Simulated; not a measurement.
# HoGa6, r2SCAN: a self-consistent calculation at fixed positions

Program: an electronic-structure code (development build), plane waves with its own PAW datasets. The cell is a known structure type with other elements put in, then strained and with its atoms displaced. It was generated, and needn't be a real material.

## Input

Lengths are in Å, energies in eV and positions fractional. Keys for the starting density, mixing and convergence are left out.

```yaml
crystal:
  lattice:
    - [5.176676, -0.000715, -0.026539]
    - [-0.000715, 5.210961, 0.011137]
    - [-0.026539, 0.011137, 5.175118]
  atoms:
    - { symbol: Ho, position: [0.983896, 0.983355, 0.004355] }
    - { symbol: Ga, position: [0.21695, 0.491527, 0.506047] }
    - { symbol: Ga, position: [0.516619, 0.206454, 0.49417] }
    - { symbol: Ga, position: [0.813217, 0.496406, 0.52098] }
    - { symbol: Ga, position: [0.492209, 0.787719, 0.540016] }
    - { symbol: Ga, position: [0.520018, 0.501803, 0.214165] }
    - { symbol: Ga, position: [0.485213, 0.493545, 0.807421] }
kpoints:
  mp_grid: { grid: [4, 4, 4], shift: [0.5, 0.0, 0.0] }
magnetization:
  spin_polarized: false
scf:
  occupations: { method: fermi_dirac }
  lower_state_search: standard
hamiltonian:
  pseudopotentials: { kind: paw }
  xc: r2scan
basis:
  ecutwfc: 500
```

## Result

- Free energy: -34061.3059 eV per cell, -4865.9008 eV per atom (its zero depends on the PAW datasets)
- Energy extrapolated to zero smearing: -34061.0923 eV per cell
- Valence electrons: 99
- k-points at the start of the run: 32
- Spin: not polarised

Electrons near each atom are the smooth valence density's integral over a sphere (radii in Å: Ho 1.40, Ga 1.40). The spheres may overlap, only waves up to 11 Å⁻¹ are summed, and the values aren't ionic charges.

| Atom | Electrons |
|---|---|
| Ho 1 | 18.79 |
| Ga 2 | 13.52 |
| Ga 3 | 13.28 |
| Ga 4 | 13.18 |
| Ga 5 | 13.27 |
| Ga 6 | 13.28 |
| Ga 7 | 13.43 |

Long-wave Fourier components of the smooth valence density, as its integral over the cell times exp(-iG·r), in electrons:

| h k l | d, Å | Re | Im |
|---|---|---|---|
| 0 1 0 | 5.211 | -22.3 | 0.75 |
| 1 0 0 | 5.176 | -21.1 | 2.14 |
| 0 0 1 | 5.175 | -20.9 | 3.41 |
| 0 1 1 | 3.680 | 22.2 | 1.23 |
| 1 0 -1 | 3.679 | 21.7 | 3.18 |
| 1 -1 0 | 3.673 | 23.1 | 0.40 |
| 1 1 0 | 3.672 | 25.0 | 3.50 |
| 0 1 -1 | 3.664 | 26.5 | 3.66 |
| 1 0 1 | 3.641 | 24.5 | -0.01 |
| 1 -1 -1 | 3.010 | 33.2 | 0.87 |
| 1 1 -1 | 3.001 | 26.4 | 3.84 |
| 1 1 1 | 2.989 | 28.4 | 0.62 |
| 1 -1 1 | 2.981 | 26.5 | -2.60 |
| 0 2 0 | 2.606 | 30.9 | 3.79 |

This state isn't known to be the ground state.
